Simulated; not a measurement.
# K2Se4Nb2, LDA: a self-consistent calculation at fixed positions

Program: an electronic-structure code (development build), plane waves with its own PAW datasets. The cell matches entry 1538427 of the Crystallography Open Database, at 0.987 times its volume per atom.

## Input

Lengths are in Å, energies in eV and positions fractional. Keys for the starting density, mixing and convergence are left out.

```yaml
crystal:
  lattice:
    - [3.46488, 0.0, 0.0]
    - [-1.73244, 3.000676, 0.0]
    - [0.0, 0.0, 16.965966]
  atoms:
    - { symbol: K, position: [0.0, 0.0, 0.0] }
    - { symbol: K, position: [0.0, 0.0, 0.5] }
    - { symbol: Se, position: [0.3333, 0.6667, 0.152] }
    - { symbol: Se, position: [0.6666, 0.3333, 0.652] }
    - { symbol: Se, position: [0.3333, 0.6667, 0.348] }
    - { symbol: Se, position: [0.6667, 0.3334, 0.848] }
    - { symbol: Nb, position: [0.0, 0.0, 0.25], spin: 1, spin_axis: [0.0505, -0.5091, 0.85923] }
    - { symbol: Nb, position: [0.0, 0.0, 0.75], spin: 1, spin_axis: [0.03298, -0.30557, -0.9516] }
kpoints:
  mp_grid: { grid: [6, 6, 1], shift: [0.0, 0.0, 0.5] }
magnetization:
  noncollinear: true
  spin_orbit: false
scf:
  occupations: { method: methfessel_paxton, width: 0.1554 }
hamiltonian:
  pseudopotentials: { kind: paw }
  xc: lda
basis:
  ecutwfc: 420
```

## Result

- Free energy: -33419.2752 eV per cell, -4177.4094 eV per atom (its zero depends on the PAW datasets)
- Energy extrapolated to zero smearing: -33419.2752 eV per cell
- Valence electrons: 108
- k-points at the start of the run: 13
- Spin: spinor wavefunctions, with every site's spin moment under 0.01 μB

Electrons near each atom are the smooth valence density's integral over a sphere (radii in Å: K 1.40, Se 1.40, Nb 1.40). The spheres may overlap, only waves up to 11 Å⁻¹ are summed, and the values aren't ionic charges.

| Atom | Electrons |
|---|---|
| K 1 | 7.89 |
| K 2 | 7.89 |
| Se 3 | 15.22 |
| Se 4 | 15.22 |
| Se 5 | 15.22 |
| Se 6 | 15.22 |
| Nb 7 | 11.46 |
| Nb 8 | 11.46 |

Long-wave Fourier components of the smooth valence density, as its integral over the cell times exp(-iG·r), in electrons:

| h k l | d, Å | Re | Im |
|---|---|---|---|
| 0 0 2 | 8.483 | -27.7 | 0.00 |
| 0 0 4 | 4.242 | -9.78 | 0.00 |
| 0 1 0 | 3.001 | 1.81 | 0.00 |
| 1 0 0 | 3.001 | 1.81 | 0.00 |
| 1 -1 0 | 3.001 | 1.80 | -0.01 |
| 0 1 1 | 2.955 | 30.5 | 0.00 |
| 0 1 -1 | 2.955 | -30.5 | 0.01 |
| 1 0 1 | 2.955 | -30.5 | 0.00 |
| 1 0 -1 | 2.955 | 30.5 | 0.01 |
| 1 -1 1 | 2.955 | 30.5 | 0.01 |
| 1 -1 -1 | 2.955 | -30.5 | -0.01 |
| 0 1 2 | 2.829 | 3.88 | -0.01 |
| 0 1 -2 | 2.829 | 3.89 | 0.00 |
| 1 0 2 | 2.829 | 3.88 | 0.01 |

This state isn't known to be the ground state.
